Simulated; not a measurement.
# Cs2S4Ag6, a composed functional: a self-consistent calculation at fixed positions

Program: an electronic-structure code (development build), plane waves with its own PAW datasets. The cell is a slab in vacuum. It was generated, and needn't be a real material.

## Input

Lengths are in Å, energies in eV and positions fractional. Keys for the starting density, mixing and convergence are left out.

```yaml
crystal:
  lattice:
    - [9.464711, 0.0, 0.0]
    - [3.200168, -7.891905, 0.0]
    - [0.0, 0.0, 20.79021812]
  atoms:
    - { symbol: Cs, position: [0.967976, 0.231837, 0.49697179] }
    - { symbol: Cs, position: [0.060668, 0.677774, 0.44779816] }
    - { symbol: S, position: [0.367913, 0.298868, 0.50470103] }
    - { symbol: S, position: [0.704203, 0.605775, 0.42504337] }
    - { symbol: Ag, position: [0.424184, 0.056022, 0.59115388] }
    - { symbol: Ag, position: [0.709824, 0.713651, 0.55152398] }
    - { symbol: Ag, position: [0.579256, 0.356936, 0.40884612] }
    - { symbol: Ag, position: [0.487881, 0.527234, 0.52597299] }
    - { symbol: Ag, position: [0.636537, 0.04786, 0.48593928] }
    - { symbol: Ag, position: [0.43239, 0.834836, 0.46354593] }
    - { symbol: S, position: [0.803909, 0.948785, 0.57429664] }
    - { symbol: S, position: [0.300898, 0.842353, 0.57332486] }
kpoints:
  mp_grid: { grid: [2, 3, 1], shift: [0.0, 0.0, 0.0] }
magnetization:
  spin_polarized: false
scf:
  occupations: { method: fermi_dirac }
  lower_state_search: "off"
hamiltonian:
  pseudopotentials: { kind: paw }
  xc: { exchange: r2scan, correlation: pbe }
efield:
  axis: 3
  dipole_correction: true
basis:
  ecutwfc: 500
```

## Result

- Free energy: -60615.1093 eV per cell, -5051.2591 eV per atom (its zero depends on the PAW datasets)
- Energy extrapolated to zero smearing: -60615.1037 eV per cell
- Valence electrons: 156
- k-points at the start of the run: 4
- Spin: not polarised

Electrons near each atom are the smooth valence density's integral over a sphere (radii in Å: Cs 1.40, S 1.32, Ag 1.40). The spheres may overlap, only waves up to 11 Å⁻¹ are summed, and the values aren't ionic charges.

| Atom | Electrons |
|---|---|
| Cs 1 | 6.68 |
| Cs 2 | 6.68 |
| S 3 | 5.19 |
| S 4 | 5.14 |
| Ag 5 | 17.90 |
| Ag 6 | 17.92 |
| Ag 7 | 17.84 |
| Ag 8 | 17.92 |
| Ag 9 | 18.04 |
| Ag 10 | 17.93 |
| S 11 | 5.25 |
| S 12 | 5.17 |

Long-wave Fourier components of the smooth valence density, as its integral over the cell times exp(-iG·r), in electrons:

| h k l | d, Å | Re | Im |
|---|---|---|---|
| 0 0 1 | 20.790 | -144 | 3.10 |
| 0 0 2 | 10.395 | 112 | -5.40 |
| 1 0 0 | 8.771 | -73.2 | 22.6 |
| 1 0 1 | 8.081 | 71.9 | -22.3 |
| 1 0 -1 | 8.081 | 61.8 | -19.8 |
| 0 1 0 | 7.892 | 10.0 | 14.4 |
| 1 1 0 | 7.413 | -7.82 | -5.27 |
| 0 1 1 | 7.378 | -15.3 | -0.69 |
| 0 1 -1 | 7.378 | -2.57 | -28.6 |
| 1 1 1 | 6.982 | 11.2 | -11.4 |
| 1 1 -1 | 6.982 | 2.87 | 21.5 |
| 0 0 3 | 6.930 | -69.5 | 6.35 |
| 1 0 2 | 6.704 | -57.5 | 19.3 |
| 1 0 -2 | 6.704 | -43.2 | 14.8 |

This state isn't known to be the ground state.
